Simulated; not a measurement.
# Ti2O2, PBE: a self-consistent calculation at fixed positions

Program: an electronic-structure code (development build), plane waves with its own PAW datasets. The cell is a known structure type with other elements put in, at an estimated volume. It was generated, and needn't be a real material.

## Input

Lengths are in Å, energies in eV and positions fractional. Keys for the starting density, mixing and convergence are left out.

```yaml
crystal:
  lattice:
    - [2.22016032, 2.22016032, 0.0]
    - [-2.22016032, 2.22016032, 0.0]
    - [0.0, 0.0, 4.44032064]
  atoms:
    - { symbol: Ti, position: [0.0, 0.0, 0.0], spin: 2.0 }
    - { symbol: Ti, position: [0.5, 0.5, 0.5], spin: -2.0 }
    - { symbol: O, position: [0.0, 0.0, 0.5] }
    - { symbol: O, position: [0.5, 0.5, 0.0] }
kpoints:
  mp_grid: { grid: [6, 6, 4], shift: [0.0, 0.0, 0.5] }
magnetization:
  spin_polarized: true
scf:
  occupations: { method: fermi_dirac }
hamiltonian:
  pseudopotentials: { kind: paw }
  xc: pbe
basis:
  ecutwfc: 420
```

## Result

- Free energy: -6138.1115 eV per cell, -1534.5279 eV per atom (its zero depends on the PAW datasets)
- Energy extrapolated to zero smearing: -6138.0538 eV per cell
- Valence electrons: 36
- k-points at the start of the run: 20
- Spin: collinear
- Total spin moment of the cell: about 0.0 μB

Electrons near each atom are the smooth valence density's integral over a sphere (radii in Å: Ti 1.40, O 0.95). The spheres may overlap, only waves up to 11 Å⁻¹ are summed, and the values aren't ionic charges. The spin moments are the program's own, from other spheres that don't overlap.

| Atom | Electrons | Spin moment, μB |
|---|---|---|
| Ti 1 | 11.06 | 0.17 |
| Ti 2 | 11.06 | -0.17 |
| O 3 | 5.70 | 0.00 |
| O 4 | 5.70 | 0.00 |

Long-wave Fourier components of the smooth valence density, as its integral over the cell times exp(-iG·r), in electrons:

| h k l | d, Å | Re | Im |
|---|---|---|---|
| 0 1 1 | 2.564 | 4.90 | 0.00 |
| 0 1 -1 | 2.564 | 4.90 | 0.00 |
| 1 0 1 | 2.564 | 4.90 | 0.00 |
| 1 0 -1 | 2.564 | 4.90 | 0.00 |
| 0 0 2 | 2.220 | 17.9 | 0.00 |
| 1 1 0 | 2.220 | 17.9 | 0.00 |
| 1 -1 0 | 2.220 | 17.9 | 0.00 |
| 0 2 0 | 1.570 | 10.6 | 0.00 |
| 1 1 2 | 1.570 | 10.6 | 0.00 |
| 1 1 -2 | 1.570 | 10.6 | 0.00 |
| 1 -1 2 | 1.570 | 10.6 | 0.00 |
| 1 -1 -2 | 1.570 | 10.6 | 0.00 |
| 2 0 0 | 1.570 | 10.6 | 0.00 |
| 0 1 3 | 1.339 | 1.88 | 0.00 |

This state isn't known to be the ground state.
